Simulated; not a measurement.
# Eu4Zn4As6Mg, r2SCAN: a self-consistent calculation at fixed positions

Program: an electronic-structure code (development build), plane waves with its own PAW datasets. The cell is a crystal's, with a point defect. It was generated, and needn't be a real material.

## Input

Lengths are in Å, energies in eV and positions fractional. Keys for the starting density, mixing and convergence are left out.

```yaml
crystal:
  lattice:
    - [-0.122879, 4.330135, -0.130427]
    - [8.543161, -2.39656, 0.118738]
    - [-1.131071, 2.484934, -9.88964]
  atoms:
    - { symbol: Eu, position: [0.247396, 0.856784, 0.334816] }
    - { symbol: Eu, position: [0.742131, 0.133431, 0.665655] }
    - { symbol: Eu, position: [0.38535, 0.736726, 0.953674] }
    - { symbol: Eu, position: [0.613276, 0.263999, 0.045768] }
    - { symbol: Zn, position: [0.062028, 0.77181, 0.690491] }
    - { symbol: Zn, position: [0.947994, 0.238518, 0.31503] }
    - { symbol: Zn, position: [0.414611, 0.474008, 0.648386] }
    - { symbol: Zn, position: [0.592075, 0.526189, 0.346984] }
    - { symbol: As, position: [0.093638, 0.036683, 0.874692] }
    - { symbol: As, position: [0.918639, 0.974816, 0.123688] }
    - { symbol: As, position: [0.142204, 0.504283, 0.205937] }
    - { symbol: As, position: [0.836371, 0.496099, 0.800925] }
    - { symbol: As, position: [0.385588, 0.230178, 0.455634] }
    - { symbol: As, position: [0.608367, 0.768054, 0.54283] }
    - { symbol: Mg, position: [0.091565, 0.606278, 0.529556] }
kpoints:
  mp_grid: { grid: [5, 2, 2], shift: [0.0, 0.5, 0.0] }
magnetization:
  spin_polarized: false
scf:
  occupations: { method: fermi_dirac }
  lower_state_search: standard
hamiltonian:
  pseudopotentials: { kind: paw }
  xc: r2scan
basis:
  ecutwfc: 500
```

## Result

- Free energy: -79515.7441 eV per cell, -5301.0496 eV per atom (its zero depends on the PAW datasets)
- Energy extrapolated to zero smearing: -79515.3982 eV per cell
- Valence electrons: 216
- k-points at the start of the run: 10
- Spin: not polarised

Electrons near each atom are the smooth valence density's integral over a sphere (radii in Å: Eu 1.40, Zn 1.40, As 1.40, Mg 1.40). The spheres may overlap, only waves up to 11 Å⁻¹ are summed, and the values aren't ionic charges.

| Atom | Electrons |
|---|---|
| Eu 1 | 14.75 |
| Eu 2 | 14.71 |
| Eu 3 | 14.66 |
| Eu 4 | 14.66 |
| Zn 5 | 11.52 |
| Zn 6 | 11.20 |
| Zn 7 | 11.24 |
| Zn 8 | 11.28 |
| As 9 | 14.07 |
| As 10 | 14.05 |
| As 11 | 14.15 |
| As 12 | 14.11 |
| As 13 | 14.12 |
| As 14 | 14.31 |
| Mg 15 | 9.67 |

Long-wave Fourier components of the smooth valence density, as its integral over the cell times exp(-iG·r), in electrons:

| h k l | d, Å | Re | Im |
|---|---|---|---|
| 0 0 1 | 9.804 | -16.1 | 1.57 |
| 0 1 0 | 8.418 | -7.16 | 5.42 |
| 0 1 -1 | 6.773 | 24.9 | -6.44 |
| 0 1 1 | 6.060 | 4.38 | -5.84 |
| 0 0 2 | 4.902 | -3.21 | -1.53 |
| 0 1 -2 | 4.459 | 11.9 | 3.42 |
| 1 -1 1 | 4.214 | 5.78 | -0.70 |
| 0 2 0 | 4.209 | -3.85 | -8.80 |
| 1 0 1 | 4.071 | 0.04 | 3.66 |
| 1 -1 0 | 4.067 | -6.32 | -2.12 |
| 0 1 2 | 4.044 | 12.4 | 4.73 |
| 0 2 -1 | 4.035 | 1.25 | 5.47 |
| 1 0 0 | 4.023 | 5.65 | -4.94 |
| 0 2 1 | 3.720 | 35.5 | 7.37 |

This state isn't known to be the ground state.
